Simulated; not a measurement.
# YbP2Co2, HSE06: a self-consistent calculation at fixed positions

Program: an electronic-structure code (development build), plane waves with its own PAW datasets. The cell is a known structure type with other elements put in, then strained and with its atoms displaced. It was generated, and needn't be a real material.

## Input

Lengths are in Å, energies in eV and positions fractional. Keys for the starting density, mixing and convergence are left out.

```yaml
crystal:
  lattice:
    - [0.019406, 3.895902, 0.000151]
    - [3.846965, 0.019406, -0.005387]
    - [1.939738, 1.95747, -4.717695]
  atoms:
    - { symbol: Yb, position: [0.046492, 0.057612, 0.044262] }
    - { symbol: P, position: [0.520282, 0.404934, 0.198265] }
    - { symbol: P, position: [0.586246, 0.586917, 0.791351] }
    - { symbol: Co, position: [0.77272, 0.248889, 0.442955] }
    - { symbol: Co, position: [0.236959, 0.753636, 0.543219] }
kpoints:
  mp_grid: { grid: [3, 3, 2], shift: [0, 0, 0] }
magnetization:
  spin_polarized: false
scf:
  occupations: { method: fermi_dirac, width: 0.0681 }
hamiltonian:
  pseudopotentials: { kind: paw }
  xc: hse06
basis:
  ecutwfc: 420
```

## Result

The hybrid ran on the mesh above. Its free energy and density were then corrected to a 5×5×4 mesh, by adding the change that a PBE run showed between the two meshes.

- Free energy: -25553.8511 eV per cell, -5110.7702 eV per atom (its zero depends on the PAW datasets)
- Valence electrons: 68
- k-points at the start of the run: 10
- Spin: not polarised

Electrons near each atom are the smooth valence density's integral over a sphere (radii in Å: Yb 1.40, P 1.39, Co 1.39). The spheres may overlap, only waves up to 11 Å⁻¹ are summed, and the values aren't ionic charges.

| Atom | Electrons |
|---|---|
| Yb 1 | 22.50 |
| P 2 | 5.88 |
| P 3 | 5.29 |
| Co 4 | 17.42 |
| Co 5 | 16.98 |

Long-wave Fourier components of the smooth valence density, as its integral over the cell times exp(-iG·r), in electrons:

| h k l | d, Å | Re | Im |
|---|---|---|---|
| 0 0 1 | 4.715 | -7.07 | -6.74 |
| 1 0 0 | 3.601 | 16.0 | -3.77 |
| 1 0 1 | 3.600 | 18.7 | -9.09 |
| 0 1 1 | 3.565 | 1.89 | -11.4 |
| 0 1 0 | 3.558 | 13.3 | -6.60 |
| 1 1 1 | 2.751 | -11.9 | -13.5 |
| 1 -1 0 | 2.724 | -5.93 | 0.65 |
| 1 0 -1 | 2.446 | 4.79 | 0.55 |
| 1 0 2 | 2.446 | -0.38 | -11.9 |
| 0 1 2 | 2.437 | 22.9 | -10.2 |
| 0 1 -1 | 2.431 | 21.4 | -1.53 |
| 1 1 2 | 2.378 | 23.5 | -12.0 |
| 1 1 0 | 2.374 | 34.3 | -9.73 |
| 1 -1 -1 | 2.361 | 33.9 | 2.99 |

This state isn't known to be the ground state.
